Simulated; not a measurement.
# RbHgN2O6, r2SCAN: a self-consistent calculation at fixed positions

Program: an electronic-structure code (development build), plane waves with its own PAW datasets. The cell is a crystal's, with a point defect. It was generated, and needn't be a real material.

## Input

Lengths are in Å, energies in eV and positions fractional. Keys for the starting density, mixing and convergence are left out.

```yaml
crystal:
  lattice:
    - [5.459113, -0.048318, -0.173365]
    - [-0.048318, 5.435341, -0.121362]
    - [-0.173365, -0.121362, 5.568612]
  atoms:
    - { symbol: Rb, position: [0.000369, 0.000901, 0.003934] }
    - { symbol: Hg, position: [0.485799, 0.491021, 0.483139] }
    - { symbol: "N", position: [0.997671, 0.50327, 0.488518] }
    - { symbol: "N", position: [0.504953, 0.505476, 0.005589] }
    - { symbol: O, position: [0.984595, 0.233142, 0.498456] }
    - { symbol: O, position: [0.999718, 0.750493, 0.492373] }
    - { symbol: O, position: [0.484416, 0.003763, 0.232292] }
    - { symbol: O, position: [0.507033, 0.993249, 0.763335] }
    - { symbol: O, position: [0.245403, 0.495881, 0.99897] }
    - { symbol: O, position: [0.750972, 0.496456, 0.002368] }
kpoints:
  mp_grid: { grid: [4, 4, 3], shift: [0.0, 0.5, 0.5] }
magnetization:
  spin_polarized: false
scf:
  occupations: { method: fermi_dirac }
  lower_state_search: "off"
hamiltonian:
  pseudopotentials: { kind: paw }
  xc: r2scan
total_charge: -1
basis:
  ecutwfc: 500
```

## Result

- Free energy: -21257.7492 eV per cell, -2125.7749 eV per atom (its zero depends on the PAW datasets)
- Energy extrapolated to zero smearing: -21257.5507 eV per cell
- Valence electrons: 76
- k-points at the start of the run: 24
- Spin: not polarised

Electrons near each atom are the smooth valence density's integral over a sphere (radii in Å: Rb 1.40, Hg 1.40, N 1.02, O 0.95). The spheres may overlap, only waves up to 11 Å⁻¹ are summed, and the values aren't ionic charges.

| Atom | Electrons |
|---|---|
| Rb 1 | 7.49 |
| Hg 2 | 18.42 |
| N 3 | 5.10 |
| N 4 | 5.13 |
| O 5 | 5.47 |
| O 6 | 5.66 |
| O 7 | 5.28 |
| O 8 | 5.28 |
| O 9 | 5.56 |
| O 10 | 5.66 |

Long-wave Fourier components of the smooth valence density, as its integral over the cell times exp(-iG·r), in electrons:

| h k l | d, Å | Re | Im |
|---|---|---|---|
| 0 0 1 | 5.556 | -9.14 | -2.80 |
| 1 0 0 | 5.450 | -10.4 | -1.14 |
| 0 1 0 | 5.431 | -17.5 | -0.92 |
| 1 0 -1 | 4.020 | 3.15 | -0.14 |
| 0 1 -1 | 3.974 | 11.3 | -1.28 |
| 1 -1 0 | 3.886 | 10.0 | 0.33 |
| 1 1 0 | 3.809 | 10.6 | 1.57 |
| 0 1 1 | 3.799 | 10.5 | 2.53 |
| 1 0 1 | 3.773 | 1.42 | 1.79 |
| 1 1 -1 | 3.259 | -3.90 | -0.92 |
| 1 -1 -1 | 3.204 | -2.03 | 1.06 |
| 1 -1 1 | 3.165 | -4.38 | -1.72 |
| 1 1 1 | 3.036 | -4.01 | -3.55 |
| 0 0 2 | 2.778 | 28.7 | 2.67 |

This state isn't known to be the ground state.
